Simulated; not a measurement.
# Rb3Cl5ISc, revPBE: a self-consistent calculation at fixed positions

Program: an electronic-structure code (development build), plane waves with its own PAW datasets. The cell is a crystal's, with a point defect. It was generated, and needn't be a real material.

## Input

Lengths are in Å, energies in eV and positions fractional. Keys for the starting density, mixing and convergence are left out.

```yaml
crystal:
  lattice:
    - [0.006101, 5.572987, 5.590668]
    - [5.595529, 0.01212, 5.584648]
    - [5.639877, 5.611315, -0.032227]
  atoms:
    - { symbol: Rb, position: [0.248722, 0.259867, 0.246049] }
    - { symbol: Rb, position: [0.750525, 0.740113, 0.748807] }
    - { symbol: Rb, position: [0.498255, 0.496147, 0.502451] }
    - { symbol: Cl, position: [0.211534, 0.7819, 0.772136] }
    - { symbol: Cl, position: [0.782032, 0.225874, 0.763326] }
    - { symbol: Cl, position: [0.765211, 0.23925, 0.228403] }
    - { symbol: Cl, position: [0.231882, 0.775639, 0.234177] }
    - { symbol: I, position: [0.770044, 0.75984, 0.234007] }
    - { symbol: Cl, position: [0.242771, 0.219289, 0.77823] }
    - { symbol: Sc, position: [0.990939, 0.004513, 0.996494] }
kpoints:
  mp_grid: { grid: [3, 3, 3], shift: [0.5, 0.5, 0.5] }
magnetization:
  spin_polarized: false
scf:
  occupations: { method: fermi_dirac }
  lower_state_search: "off"
hamiltonian:
  pseudopotentials: { kind: paw }
  xc: revpbe
basis:
  ecutwfc: 420
```

## Result

- Free energy: -24904.3768 eV per cell, -2490.4377 eV per atom (its zero depends on the PAW datasets)
- Energy extrapolated to zero smearing: -24904.3768 eV per cell
- Valence electrons: 90
- k-points at the start of the run: 14
- Spin: not polarised

Electrons near each atom are the smooth valence density's integral over a sphere (radii in Å: Rb 1.40, Cl 1.28, I 1.40, Sc 1.40). The spheres may overlap, only waves up to 11 Å⁻¹ are summed, and the values aren't ionic charges.

| Atom | Electrons |
|---|---|
| Rb 1 | 7.43 |
| Rb 2 | 7.42 |
| Rb 3 | 7.55 |
| Cl 4 | 6.25 |
| Cl 5 | 6.26 |
| Cl 6 | 6.24 |
| Cl 7 | 6.23 |
| I 8 | 15.26 |
| Cl 9 | 6.24 |
| Sc 10 | 9.49 |

Long-wave Fourier components of the smooth valence density, as its integral over the cell times exp(-iG·r), in electrons:

| h k l | d, Å | Re | Im |
|---|---|---|---|
| 0 0 1 | 6.512 | 7.54 | -8.62 |
| 1 1 1 | 6.463 | 6.75 | 9.04 |
| 1 0 0 | 6.453 | 8.22 | 9.21 |
| 0 1 0 | 6.444 | 6.77 | 8.40 |
| 0 1 1 | 5.614 | 23.0 | 1.25 |
| 1 1 0 | 5.604 | 5.77 | 1.29 |
| 1 0 1 | 5.586 | 22.7 | 0.52 |
| 1 0 -1 | 3.980 | 7.70 | 0.81 |
| 1 1 2 | 3.978 | 22.4 | 0.85 |
| 0 1 -1 | 3.965 | 7.53 | -0.57 |
| 1 2 1 | 3.953 | 7.26 | 1.43 |
| 2 1 1 | 3.947 | 7.31 | 4.90 |
| 1 -1 0 | 3.942 | 22.8 | -1.83 |
| 0 1 2 | 3.400 | 1.54 | -6.59 |

This state isn't known to be the ground state.
